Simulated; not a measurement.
# Hf8Co16Sn8, BLYP: a self-consistent calculation at fixed positions

Program: an electronic-structure code (development build), plane waves with its own PAW datasets. The cell is disordered. It was generated, and needn't be a real material.

## Input

Lengths are in Å, energies in eV and positions fractional. Keys for the starting density, mixing and convergence are left out.

```yaml
crystal:
  lattice:
    - [9.805821, 0.411995, -0.894747]
    - [-1.022589, 7.543058, -2.141317]
    - [-1.112677, -0.101028, 7.127928]
  atoms:
    - { symbol: Hf, position: [0.053944, 0.376121, 0.537111] }
    - { symbol: Hf, position: [0.825587, 0.172342, 0.203561] }
    - { symbol: Hf, position: [0.209024, 0.687843, 0.859149] }
    - { symbol: Hf, position: [0.98339, 0.871976, 0.229481] }
    - { symbol: Hf, position: [0.128065, 0.125833, 0.1011] }
    - { symbol: Hf, position: [0.289248, 0.326874, 0.838286] }
    - { symbol: Hf, position: [0.389929, 0.84635, 0.255303] }
    - { symbol: Hf, position: [0.595574, 0.63064, 0.110359] }
    - { symbol: Co, position: [0.515498, 0.197749, 0.639985] }
    - { symbol: Co, position: [0.133137, 0.468951, 0.250321] }
    - { symbol: Co, position: [0.487912, 0.218716, 0.073191] }
    - { symbol: Co, position: [0.380302, 0.478176, 0.228513] }
    - { symbol: Co, position: [0.686752, 0.50273, 0.741992] }
    - { symbol: Co, position: [0.192313, 0.982732, 0.746932] }
    - { symbol: Co, position: [0.019717, 0.176241, 0.761301] }
    - { symbol: Co, position: [0.813772, 0.26143, 0.595407] }
    - { symbol: Co, position: [0.777134, 0.800884, 0.908514] }
    - { symbol: Co, position: [0.382055, 0.219404, 0.333802] }
    - { symbol: Co, position: [0.499061, 0.904594, 0.641657] }
    - { symbol: Co, position: [0.673531, 0.324162, 0.954502] }
    - { symbol: Co, position: [0.882142, 0.510489, 0.160391] }
    - { symbol: Co, position: [0.673754, 0.7353, 0.566062] }
    - { symbol: Co, position: [0.306769, 0.684533, 0.490012] }
    - { symbol: Co, position: [0.018421, 0.477005, 0.927179] }
    - { symbol: Sn, position: [0.901728, 0.62905, 0.688928] }
    - { symbol: Sn, position: [0.62382, 0.429246, 0.379197] }
    - { symbol: Sn, position: [0.884401, 0.8967, 0.551359] }
    - { symbol: Sn, position: [0.775971, 0.07043, 0.802419] }
    - { symbol: Sn, position: [0.066725, 0.701766, 0.49707] }
    - { symbol: Sn, position: [0.604641, 0.10489, 0.347164] }
    - { symbol: Sn, position: [0.430951, 0.475138, 0.626313] }
    - { symbol: Sn, position: [0.584279, 0.944748, 0.993506] }
kpoints:
  mp_grid: { grid: [2, 3, 3], shift: [0.0, 0.0, 0.5] }
magnetization:
  spin_polarized: false
scf:
  occupations: { method: fermi_dirac, width: 0.1062 }
  lower_state_search: "off"
hamiltonian:
  pseudopotentials: { kind: paw }
  xc: blyp
basis:
  ecutwfc: 420
```

## Result

- Free energy: -256409.4238 eV per cell, -8012.7945 eV per atom (its zero depends on the PAW datasets)
- Energy extrapolated to zero smearing: -256408.6581 eV per cell
- Valence electrons: 592
- k-points at the start of the run: 10
- Spin: not polarised

Electrons near each atom are the smooth valence density's integral over a sphere (radii in Å: Hf 1.40, Co 1.39, Sn 1.40). The spheres may overlap, only waves up to 11 Å⁻¹ are summed, and the values aren't ionic charges.

| Atom | Electrons |
|---|---|
| Hf 1 | 24.35 |
| Hf 2 | 24.32 |
| Hf 3 | 24.16 |
| Hf 4 | 24.16 |
| Hf 5 | 24.02 |
| Hf 6 | 24.15 |
| Hf 7 | 24.10 |
| Hf 8 | 24.02 |
| Co 9 | 17.02 |
| Co 10 | 16.93 |
| Co 11 | 17.17 |
| Co 12 | 16.96 |
| Co 13 | 17.20 |
| Co 14 | 16.68 |
| Co 15 | 17.21 |
| Co 16 | 17.14 |
| Co 17 | 17.20 |
| Co 18 | 17.14 |
| Co 19 | 16.88 |
| Co 20 | 17.05 |
| Co 21 | 16.68 |
| Co 22 | 17.17 |
| Co 23 | 17.07 |
| Co 24 | 16.85 |
| Sn 25 | 13.00 |
| Sn 26 | 12.92 |
| Sn 27 | 12.96 |
| Sn 28 | 12.88 |
| Sn 29 | 13.21 |
| Sn 30 | 13.14 |
| Sn 31 | 12.74 |
| Sn 32 | 12.91 |

Long-wave Fourier components of the smooth valence density, as the integral over the cell of the density times exp(-iG·r), in electrons:

| h k l | d, Å | Re | Im |
|---|---|---|---|
| 1 0 0 | 9.469 | -0.87 | 8.68 |
| 0 1 0 | 7.562 | -31.6 | -28.2 |
| 0 0 1 | 6.706 | 9.85 | 3.35 |
| 1 -1 0 | 6.346 | -8.45 | 13.3 |
| 1 0 -1 | 6.340 | 13.6 | -13.1 |
| 0 1 -1 | 5.928 | 5.46 | -9.98 |
| 1 1 0 | 5.551 | 0.05 | 12.2 |
| 1 1 -1 | 5.353 | -9.33 | 11.4 |
| 1 0 1 | 4.885 | -4.15 | 20.6 |
| 1 -1 1 | 4.750 | 30.4 | -10.0 |
| 2 0 0 | 4.734 | 16.7 | -15.8 |
| 2 0 -1 | 4.480 | -66.5 | 18.5 |
| 1 -1 -1 | 4.480 | 26.8 | -12.8 |
| 0 1 1 | 4.428 | 4.83 | -21.9 |

This state isn't known to be the ground state. Spin polarisation was switched off, and a magnetic state may lie much lower.
